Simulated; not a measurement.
# Pt4Gd2Ge2, PBE: a self-consistent calculation at fixed positions

Program: an electronic-structure code (development build), plane waves with its own PAW datasets. The cell is a known structure type with other elements put in, then strained and with its atoms displaced. It was generated, and needn't be a real material.

## Input

Lengths are in Å, energies in eV and positions fractional. Keys for the starting density, mixing and convergence are left out.

```yaml
crystal:
  lattice:
    - [2.142283, 3.720634, 0.044252]
    - [-2.176308, 3.740279, -0.036486]
    - [0.161529, 0.00897, 8.762995]
  atoms:
    - { symbol: Pt, position: [0.361959, 0.293055, 0.584766] }
    - { symbol: Pt, position: [0.645523, 0.752537, 0.090304] }
    - { symbol: Pt, position: [0.269723, 0.326736, 0.952896] }
    - { symbol: Pt, position: [0.672576, 0.695055, 0.440676] }
    - { symbol: Gd, position: [0.335313, 0.345249, 0.253677] }
    - { symbol: Gd, position: [0.686534, 0.62528, 0.731663] }
    - { symbol: Ge, position: [0.020236, 0.015747, 0.948186] }
    - { symbol: Ge, position: [0.077694, 0.931036, 0.527482] }
kpoints:
  mp_grid: { grid: [5, 5, 2], shift: [0.5, 0.5, 0.0] }
magnetization:
  spin_polarized: false
scf:
  occupations: { method: fermi_dirac }
  lower_state_search: "off"
hamiltonian:
  pseudopotentials: { kind: paw }
  xc: pbe
basis:
  ecutwfc: 420
```

## Result

- Free energy: -77335.3498 eV per cell, -9666.9187 eV per atom (its zero depends on the PAW datasets)
- Energy extrapolated to zero smearing: -77334.5403 eV per cell
- Valence electrons: 136
- k-points at the start of the run: 26
- Spin: not polarised

Electrons near each atom are the smooth valence density's integral over a sphere (radii in Å: Pt 1.40, Gd 1.40, Ge 1.40). The spheres may overlap, only waves up to 11 Å⁻¹ are summed, and the values aren't ionic charges.

| Atom | Electrons |
|---|---|
| Pt 1 | 17.39 |
| Pt 2 | 17.23 |
| Pt 3 | 17.54 |
| Pt 4 | 17.39 |
| Gd 5 | 16.11 |
| Gd 6 | 16.20 |
| Ge 7 | 13.60 |
| Ge 8 | 13.49 |

Long-wave Fourier components of the smooth valence density, as its integral over the cell times exp(-iG·r), in electrons:

| h k l | d, Å | Re | Im |
|---|---|---|---|
| 0 0 1 | 8.758 | -2.68 | 4.69 |
| 0 0 2 | 4.379 | 27.8 | -7.13 |
| 0 1 0 | 3.751 | -8.86 | 3.21 |
| 1 1 0 | 3.730 | -25.6 | -2.52 |
| 1 0 0 | 3.721 | -14.8 | -6.65 |
| 0 1 -1 | 3.488 | 1.58 | -8.05 |
| 1 0 1 | 3.467 | 3.61 | 5.10 |
| 1 1 1 | 3.435 | 3.62 | 6.97 |
| 1 1 -1 | 3.429 | -12.2 | -7.86 |
| 0 1 1 | 3.410 | 4.50 | -5.23 |
| 1 0 -1 | 3.385 | 7.92 | -10.8 |
| 0 0 3 | 2.920 | 2.18 | 11.9 |
| 0 1 -2 | 2.894 | 17.2 | 2.05 |
| 1 0 2 | 2.883 | 15.5 | 3.52 |

This state isn't known to be the ground state.
